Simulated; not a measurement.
# Eu2Ir2Al8Ge4, PBE: a self-consistent calculation at fixed positions

Program: an electronic-structure code (development build), plane waves with its own PAW datasets. The cell is a slab in vacuum. It was generated, and needn't be a real material.

## Input

Lengths are in Å, energies in eV and positions fractional. Keys for the starting density, mixing and convergence are left out.

```yaml
crystal:
  lattice:
    - [5.899026, 0.0, 0.0]
    - [3.060306, 8.844442, 0.0]
    - [0.0, 0.0, 16.624066]
  atoms:
    - { symbol: Eu, position: [0.330774, 0.60633, 0.107428] }
    - { symbol: Eu, position: [0.773268, 0.693755, 0.256486] }
    - { symbol: Ir, position: [0.081326, 0.01028, 0.012536] }
    - { symbol: Ir, position: [0.510089, 0.123033, 0.187005] }
    - { symbol: Al, position: [0.323561, 0.947516, 0.126626] }
    - { symbol: Al, position: [0.873507, 0.047133, 0.29063] }
    - { symbol: Al, position: [0.874885, 0.922233, 0.157408] }
    - { symbol: Al, position: [0.350904, 0.046363, 0.306601] }
    - { symbol: Al, position: [0.205793, 0.233605, 0.068816] }
    - { symbol: Al, position: [0.656553, 0.303426, 0.248074] }
    - { symbol: Al, position: [0.755836, 0.183174, 0.07741] }
    - { symbol: Al, position: [0.23861, 0.325208, 0.264426] }
    - { symbol: Ge, position: [0.719286, 0.729147, 0.090427] }
    - { symbol: Ge, position: [0.186009, 0.790809, 0.259782] }
    - { symbol: Ge, position: [0.874534, 0.437975, 0.139292] }
    - { symbol: Ge, position: [0.352934, 0.533747, 0.325966] }
kpoints:
  mp_grid: { grid: [3, 2, 1], shift: [0.5, 0.5, 0.0] }
magnetization:
  spin_polarized: false
scf:
  occupations: { method: fermi_dirac }
  lower_state_search: "off"
hamiltonian:
  pseudopotentials: { kind: paw }
  xc: pbe
basis:
  ecutwfc: 420
```

## Result

- Free energy: -62868.0740 eV per cell, -3929.2546 eV per atom (its zero depends on the PAW datasets)
- Energy extrapolated to zero smearing: -62867.1431 eV per cell
- Valence electrons: 148
- k-points at the start of the run: 3
- Spin: not polarised

Electrons near each atom are the smooth valence density's integral over a sphere (radii in Å: Eu 1.40, Ir 1.40, Al 1.40, Ge 1.40). The spheres may overlap, only waves up to 11 Å⁻¹ are summed, and the values aren't ionic charges.

| Atom | Electrons |
|---|---|
| Eu 1 | 14.73 |
| Eu 2 | 14.81 |
| Ir 3 | 15.94 |
| Ir 4 | 16.49 |
| Al 5 | 2.44 |
| Al 6 | 2.16 |
| Al 7 | 2.52 |
| Al 8 | 2.06 |
| Al 9 | 2.05 |
| Al 10 | 2.37 |
| Al 11 | 2.26 |
| Al 12 | 2.27 |
| Ge 13 | 12.99 |
| Ge 14 | 13.10 |
| Ge 15 | 12.98 |
| Ge 16 | 12.86 |

Long-wave Fourier components of the smooth valence density, as its integral over the cell times exp(-iG·r), in electrons:

| h k l | d, Å | Re | Im |
|---|---|---|---|
| 0 0 1 | 16.624 | 55.3 | -106 |
| 0 1 0 | 8.844 | -5.28 | 27.1 |
| 0 0 2 | 8.312 | -31.9 | -45.6 |
| 0 1 1 | 7.808 | 32.1 | 18.1 |
| 0 1 -1 | 7.808 | -12.4 | -8.10 |
| 0 1 2 | 6.057 | 15.9 | -9.20 |
| 0 1 -2 | 6.057 | 10.7 | -12.3 |
| 1 1 0 | 5.617 | 7.20 | 0.69 |
| 1 0 0 | 5.575 | -2.46 | -5.51 |
| 0 0 3 | 5.541 | -1.19 | -0.49 |
| 1 1 1 | 5.321 | 9.86 | -11.8 |
| 1 1 -1 | 5.321 | -7.94 | -16.3 |
| 1 0 1 | 5.285 | 8.03 | 15.2 |
| 1 0 -1 | 5.285 | 9.83 | -6.02 |

This state isn't known to be the ground state.
